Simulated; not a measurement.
# As4Nb5Pd4, a composed functional: a self-consistent calculation at fixed positions

Program: an electronic-structure code (development build), plane waves with its own PAW datasets. The cell is strained, with displaced atoms. It was generated, and needn't be a real material.

## Input

Lengths are in Å, energies in eV and positions fractional. Keys for the starting density, mixing and convergence are left out.

```yaml
crystal:
  lattice:
    - [0.036047, 0.003085, 3.716385]
    - [5.004576, -5.049728, 1.903655]
    - [4.919709, 5.000908, -1.804221]
  atoms:
    - { symbol: As, position: [0.235425, 0.827714, 0.31561] }
    - { symbol: As, position: [0.067852, 0.689389, 0.825324] }
    - { symbol: As, position: [0.74932, 0.181653, 0.691868] }
    - { symbol: As, position: [0.922234, 0.302931, 0.17349] }
    - { symbol: Nb, position: [0.377541, 0.929496, 0.693483] }
    - { symbol: Nb, position: [0.291065, 0.31009, 0.930312] }
    - { symbol: Nb, position: [0.623984, 0.071396, 0.307887] }
    - { symbol: Nb, position: [0.684291, 0.686494, 0.073555] }
    - { symbol: Pd, position: [0.122625, 0.297787, 0.521604] }
    - { symbol: Pd, position: [0.413177, 0.484946, 0.297848] }
    - { symbol: Pd, position: [0.909074, 0.701529, 0.481642] }
    - { symbol: Pd, position: [0.590234, 0.509945, 0.70809] }
    - { symbol: Nb, position: [0.9994, 0.996286, 0.007638] }
kpoints:
  mp_grid: { grid: [5, 3, 3], shift: [0.0, 0.5, 0.5] }
magnetization:
  spin_polarized: false
scf:
  occupations: { method: gaussian, width: 0.0204 }
  lower_state_search: "off"
hamiltonian:
  pseudopotentials: { kind: paw }
  xc: { exchange: r2scan, correlation: pbesol }
basis:
  ecutwfc: 500
```

## Result

- Free energy: -70314.7967 eV per cell, -5408.8305 eV per atom (its zero depends on the PAW datasets)
- Energy extrapolated to zero smearing: -70314.7958 eV per cell
- Valence electrons: 197
- k-points at the start of the run: 23
- Spin: not polarised

Electrons near each atom are the smooth valence density's integral over a sphere (radii in Å: As 1.40, Nb 1.40, Pd 1.40). The spheres may overlap, only waves up to 11 Å⁻¹ are summed, and the values aren't ionic charges.

| Atom | Electrons |
|---|---|
| As 1 | 15.10 |
| As 2 | 15.04 |
| As 3 | 15.09 |
| As 4 | 15.07 |
| Nb 5 | 11.52 |
| Nb 6 | 11.60 |
| Nb 7 | 11.60 |
| Nb 8 | 11.56 |
| Pd 9 | 17.89 |
| Pd 10 | 17.85 |
| Pd 11 | 17.89 |
| Pd 12 | 17.93 |
| Nb 13 | 11.86 |

Long-wave Fourier components of the smooth valence density, as its integral over the cell times exp(-iG·r), in electrons:

| h k l | d, Å | Re | Im |
|---|---|---|---|
| 0 1 0 | 7.097 | -16.9 | -1.03 |
| 0 0 1 | 7.028 | -15.8 | 0.03 |
| 0 1 -1 | 5.027 | 4.76 | 1.32 |
| 0 1 1 | 4.961 | 7.28 | -1.86 |
| 0 2 0 | 3.549 | -19.1 | 0.80 |
| 0 0 2 | 3.514 | -19.3 | 0.05 |
| 1 1 0 | 3.503 | 12.6 | 1.92 |
| 1 0 0 | 3.487 | 10.3 | -1.46 |
| 1 1 -1 | 3.483 | 9.65 | -1.09 |
| 1 0 -1 | 3.458 | 7.94 | 2.97 |
| 0 2 -1 | 3.184 | -8.98 | -0.17 |
| 0 1 -2 | 3.166 | 24.5 | 1.79 |
| 0 2 1 | 3.151 | 20.0 | -1.57 |
| 0 1 2 | 3.133 | -14.1 | 0.35 |

This state isn't known to be the ground state.
